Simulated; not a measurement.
# TaNi, PBE0: a self-consistent calculation at fixed positions

Program: an electronic-structure code (development build), plane waves with its own PAW datasets. The cell is a crystal's, with a point defect. It was generated, and needn't be a real material.

## Input

Lengths are in Å, energies in eV and positions fractional. Keys for the starting density, mixing and convergence are left out.

```yaml
crystal:
  lattice:
    - [3.127711, -0.001514, -0.000618]
    - [-0.001514, 3.106286, 0.024381]
    - [-0.000618, 0.024381, 3.111007]
  atoms:
    - { symbol: Ta, position: [0.461842, 0.572283, 0.547278] }
    - { symbol: Ni, position: [0.977072, 0.974139, 0.93537] }
kpoints:
  mp_grid: { grid: [4, 4, 4], shift: [0, 0, 0] }
magnetization:
  spin_polarized: false
scf:
  occupations: { method: fermi_dirac }
hamiltonian:
  pseudopotentials: { kind: paw }
  xc: pbe0
basis:
  ecutwfc: 420
```

## Result

The hybrid ran on the mesh above. Its free energy and density were then corrected to a 6×6×6 mesh, by adding the change that a PBE run showed between the two meshes.

- Free energy: -15767.8186 eV per cell, -7883.9093 eV per atom (its zero depends on the PAW datasets)
- Valence electrons: 31
- k-points at the start of the run: 36
- Spin: not polarised

Electrons near each atom are the smooth valence density's integral over a sphere (radii in Å: Ta 1.40, Ni 1.38). The spheres may overlap, only waves up to 11 Å⁻¹ are summed, and the values aren't ionic charges.

| Atom | Electrons |
|---|---|
| Ta 1 | 11.22 |
| Ni 2 | 18.21 |

Long-wave Fourier components of the smooth valence density, as its integral over the cell times exp(-iG·r), in electrons:

| h k l | d, Å | Re | Im |
|---|---|---|---|
| 1 0 0 | 3.128 | 7.20 | 0.38 |
| 0 0 1 | 3.111 | 6.33 | 7.55 |
| 0 1 0 | 3.106 | 7.68 | 5.27 |
| 0 1 1 | 2.215 | 12.5 | 3.36 |
| 1 0 -1 | 2.206 | 14.4 | -0.86 |
| 1 0 1 | 2.205 | 13.7 | 5.70 |
| 1 -1 0 | 2.205 | 14.5 | 2.40 |
| 1 1 0 | 2.203 | 14.8 | 2.55 |
| 0 1 -1 | 2.181 | 14.8 | -3.33 |
| 1 -1 -1 | 1.809 | 7.12 | -6.25 |
| 1 1 1 | 1.807 | 4.76 | 7.57 |
| 1 -1 1 | 1.789 | 6.27 | 2.53 |
| 1 1 -1 | 1.789 | 6.72 | -1.15 |
| 2 0 0 | 1.564 | 9.53 | 3.18 |

This state isn't known to be the ground state.
